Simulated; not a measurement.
# Na3SO4F, r2SCAN: a self-consistent calculation at fixed positions

Program: an electronic-structure code (development build), plane waves with its own PAW datasets. The cell matches entry 9000296 of the Crystallography Open Database, at 1.003 times its volume per atom.

## Input

Lengths are in Å, energies in eV and positions fractional. Keys for the starting density, mixing and convergence are left out.

```yaml
crystal:
  lattice:
    - [4.85028329, 0.0, 0.0]
    - [-0.15235454, 4.84789117, 0.0]
    - [-0.15235454, -0.15721884, 4.84533892]
  atoms:
    - { symbol: Na, position: [0.5, 0.5, 0.0] }
    - { symbol: Na, position: [0.0, 0.5, 0.5] }
    - { symbol: Na, position: [0.5, 0.0, 0.5] }
    - { symbol: S, position: [0.496, 0.496, 0.496] }
    - { symbol: O, position: [0.315, 0.315, 0.315] }
    - { symbol: O, position: [0.671, 0.671, 0.325] }
    - { symbol: O, position: [0.325, 0.671, 0.671] }
    - { symbol: O, position: [0.671, 0.325, 0.671] }
    - { symbol: F, position: [0.0, 0.0, 0.0] }
kpoints:
  mp_grid: { grid: [4, 4, 4], shift: [0.0, 0.0, 0.0] }
magnetization:
  spin_polarized: false
scf:
  occupations: { method: fermi_dirac, width: 0.1035 }
  lower_state_search: "off"
hamiltonian:
  pseudopotentials: { kind: paw }
  xc: r2scan
basis:
  ecutwfc: 500
```

## Result

- Free energy: -8454.4777 eV per cell, -939.3864 eV per atom (its zero depends on the PAW datasets)
- Energy extrapolated to zero smearing: -8454.4777 eV per cell
- Valence electrons: 64
- k-points at the start of the run: 13
- Spin: not polarised

Electrons near each atom are the smooth valence density's integral over a sphere (radii in Å: Na 1.40, S 1.32, O 0.95, F 0.96). The spheres may overlap, only waves up to 11 Å⁻¹ are summed, and the values aren't ionic charges.

| Atom | Electrons |
|---|---|
| Na 1 | 9.43 |
| Na 2 | 9.43 |
| Na 3 | 9.43 |
| S 4 | 10.58 |
| O 5 | 6.05 |
| O 6 | 6.08 |
| O 7 | 6.08 |
| O 8 | 6.08 |
| F 9 | 6.66 |

Long-wave Fourier components of the smooth valence density, as the integral over the cell of the density times exp(-iG·r), in electrons:

| h k l | d, Å | Re | Im |
|---|---|---|---|
| 1 0 0 | 4.845 | -14.8 | -0.36 |
| 0 0 1 | 4.845 | -14.8 | -0.36 |
| 0 1 0 | 4.845 | -14.8 | -0.36 |
| 1 0 -1 | 3.483 | 6.13 | 0.00 |
| 0 1 -1 | 3.483 | 6.13 | 0.00 |
| 1 -1 0 | 3.483 | 6.13 | 0.00 |
| 1 1 0 | 3.372 | 5.47 | -0.14 |
| 0 1 1 | 3.372 | 5.47 | -0.14 |
| 1 0 1 | 3.372 | 5.47 | -0.14 |
| 1 1 -1 | 2.828 | 21.6 | -12.3 |
| 1 -1 1 | 2.828 | 21.6 | -12.3 |
| 1 -1 -1 | 2.828 | 21.6 | 12.3 |
| 1 1 1 | 2.711 | 20.3 | 12.3 |
| 2 0 0 | 2.423 | 15.4 | -0.44 |

This state isn't known to be the ground state.
